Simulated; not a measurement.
# Rb2O6C6, a composed functional: a self-consistent calculation at fixed positions

Program: an electronic-structure code (development build), plane waves with its own PAW datasets. The cell is strained, with displaced atoms. It was generated, and needn't be a real material.

## Input

Lengths are in Å, energies in eV and positions fractional. Keys for the starting density, mixing and convergence are left out.

```yaml
crystal:
  lattice:
    - [6.250016, 4.192949, 0.074643]
    - [6.196558, -4.112819, 0.109634]
    - [0.396113, 0.018542, -3.78353]
  atoms:
    - { symbol: Rb, position: [0.661255, 0.665252, 0.915853] }
    - { symbol: Rb, position: [0.336373, 0.341033, 0.079023] }
    - { symbol: O, position: [0.327702, 0.669811, 0.491394] }
    - { symbol: O, position: [0.67601, 0.327582, 0.50805] }
    - { symbol: O, position: [0.327414, 0.007781, 0.724586] }
    - { symbol: O, position: [0.995528, 0.669314, 0.261905] }
    - { symbol: O, position: [0.677071, 0.994116, 0.26204] }
    - { symbol: O, position: [0.002574, 0.325308, 0.73578] }
    - { symbol: C, position: [0.178754, 0.832076, 0.500044] }
    - { symbol: C, position: [0.820737, 0.17819, 0.492654] }
    - { symbol: C, position: [0.173412, 0.00398, 0.634292] }
    - { symbol: C, position: [0.004272, 0.821771, 0.374594] }
    - { symbol: C, position: [0.82222, 0.993113, 0.360449] }
    - { symbol: C, position: [0.998299, 0.17354, 0.628371] }
kpoints:
  mp_grid: { grid: [3, 3, 5], shift: [0.5, 0.5, 0.0] }
magnetization:
  spin_polarized: false
scf:
  occupations: { method: fermi_dirac }
  lower_state_search: "off"
hamiltonian:
  pseudopotentials: { kind: paw }
  xc: { exchange: r2scan, correlation: pbesol }
basis:
  ecutwfc: 500
```

## Result

- Free energy: -11501.7720 eV per cell, -821.5551 eV per atom (its zero depends on the PAW datasets)
- Energy extrapolated to zero smearing: -11501.7714 eV per cell
- Valence electrons: 78
- k-points at the start of the run: 23
- Spin: not polarised

Electrons near each atom are the smooth valence density's integral over a sphere (radii in Å: Rb 1.40, O 0.95, C 1.06). The spheres may overlap, only waves up to 11 Å⁻¹ are summed, and the values aren't ionic charges.

| Atom | Electrons |
|---|---|
| Rb 1 | 7.48 |
| Rb 2 | 7.47 |
| O 3 | 5.89 |
| O 4 | 6.00 |
| O 5 | 5.97 |
| O 6 | 5.93 |
| O 7 | 6.08 |
| O 8 | 5.97 |
| C 9 | 5.13 |
| C 10 | 5.28 |
| C 11 | 5.38 |
| C 12 | 5.12 |
| C 13 | 5.47 |
| C 14 | 5.31 |

Long-wave Fourier components of the smooth valence density, as its integral over the cell times exp(-iG·r), in electrons:

| h k l | d, Å | Re | Im |
|---|---|---|---|
| 1 0 0 | 6.939 | 6.31 | 0.06 |
| 0 1 0 | 6.862 | 6.07 | -0.01 |
| 1 1 0 | 6.199 | 6.44 | -0.13 |
| 1 -1 0 | 4.152 | -1.48 | 0.34 |
| 0 0 1 | 3.789 | -15.5 | -0.04 |
| 2 1 0 | 3.718 | -2.96 | -0.14 |
| 1 2 0 | 3.682 | -3.34 | -0.59 |
| 2 0 0 | 3.469 | -6.92 | 0.20 |
| 0 2 0 | 3.431 | -5.99 | -0.05 |
| 1 0 1 | 3.408 | 0.20 | 0.10 |
| 0 1 1 | 3.378 | 0.71 | 0.22 |
| 1 1 1 | 3.369 | 6.92 | 0.60 |
| 0 1 -1 | 3.259 | -15.8 | 0.07 |
| 1 0 -1 | 3.248 | -14.5 | 0.42 |

This state isn't known to be the ground state.
